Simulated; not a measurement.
# Se8EuMo6, PBE: a self-consistent calculation at fixed positions

Program: an electronic-structure code (development build), plane waves with its own PAW datasets. The cell is a slab in vacuum. It was generated, and needn't be a real material.

## Input

Lengths are in Å, energies in eV and positions fractional. Keys for the starting density, mixing and convergence are left out.

```yaml
crystal:
  lattice:
    - [6.636702, 0.0, 0.0]
    - [-0.053223, -6.618916, 0.0]
    - [0.0, 0.0, 16.257396]
  atoms:
    - { symbol: Se, position: [0.24931, 0.252083, 0.029937] }
    - { symbol: Se, position: [0.789013, 0.739122, 0.245816] }
    - { symbol: Eu, position: [0.034868, 0.030232, 0.345539] }
    - { symbol: Se, position: [0.750045, 0.130308, 0.090934] }
    - { symbol: Se, position: [0.151926, 0.396913, 0.244748] }
    - { symbol: Se, position: [0.413447, 0.748793, 0.40262] }
    - { symbol: Se, position: [0.275822, 0.876901, 0.18816] }
    - { symbol: Se, position: [0.866206, 0.638066, 0.039153] }
    - { symbol: Se, position: [0.642332, 0.285298, 0.30661] }
    - { symbol: Mo, position: [0.552491, 0.440206, 0.018737] }
    - { symbol: Mo, position: [0.408817, 0.244904, 0.167183] }
    - { symbol: Mo, position: [0.212699, 0.575946, 0.101364] }
    - { symbol: Mo, position: [0.433111, 0.586082, 0.248] }
    - { symbol: Mo, position: [0.600238, 0.773446, 0.11563] }
    - { symbol: Mo, position: [0.780697, 0.436671, 0.177318] }
kpoints:
  mp_grid: { grid: [3, 3, 1], shift: [0.0, 0.5, 0.0] }
magnetization:
  spin_polarized: false
scf:
  occupations: { method: fermi_dirac }
  lower_state_search: "off"
hamiltonian:
  pseudopotentials: { kind: paw }
  xc: pbe
basis:
  ecutwfc: 420
```

## Result

- Free energy: -82251.6607 eV per cell, -5483.4440 eV per atom (its zero depends on the PAW datasets)
- Energy extrapolated to zero smearing: -82251.0675 eV per cell
- Valence electrons: 229
- k-points at the start of the run: 5
- Spin: not polarised

Electrons near each atom are the smooth valence density's integral over a sphere (radii in Å: Se 1.40, Eu 1.40, Mo 1.40). The spheres may overlap, only waves up to 11 Å⁻¹ are summed, and the values aren't ionic charges.

| Atom | Electrons |
|---|---|
| Se 1 | 15.35 |
| Se 2 | 15.41 |
| Eu 3 | 14.65 |
| Se 4 | 15.17 |
| Se 5 | 15.60 |
| Se 6 | 14.82 |
| Se 7 | 15.41 |
| Se 8 | 15.38 |
| Se 9 | 15.11 |
| Mo 10 | 12.73 |
| Mo 11 | 12.96 |
| Mo 12 | 12.82 |
| Mo 13 | 13.15 |
| Mo 14 | 12.96 |
| Mo 15 | 13.02 |

Long-wave Fourier components of the smooth valence density, as its integral over the cell times exp(-iG·r), in electrons:

| h k l | d, Å | Re | Im |
|---|---|---|---|
| 0 0 1 | 16.257 | 71.0 | -155 |
| 0 0 2 | 8.129 | -28.5 | -49.8 |
| 1 0 0 | 6.636 | -25.9 | -1.10 |
| 0 1 0 | 6.619 | -32.6 | 2.23 |
| 1 0 1 | 6.144 | -6.89 | 24.5 |
| 1 0 -1 | 6.144 | -4.40 | -7.42 |
| 0 1 1 | 6.130 | -22.5 | 4.67 |
| 0 1 -1 | 6.130 | -31.4 | -30.8 |
| 0 0 3 | 5.419 | 11.4 | -17.7 |
| 1 0 2 | 5.141 | 4.78 | 9.42 |
| 1 0 -2 | 5.141 | -6.38 | -5.66 |
| 0 1 2 | 5.133 | -1.30 | 15.5 |
| 0 1 -2 | 5.133 | 3.42 | -21.1 |
| 1 -1 0 | 4.705 | 17.2 | -0.47 |

This state isn't known to be the ground state.
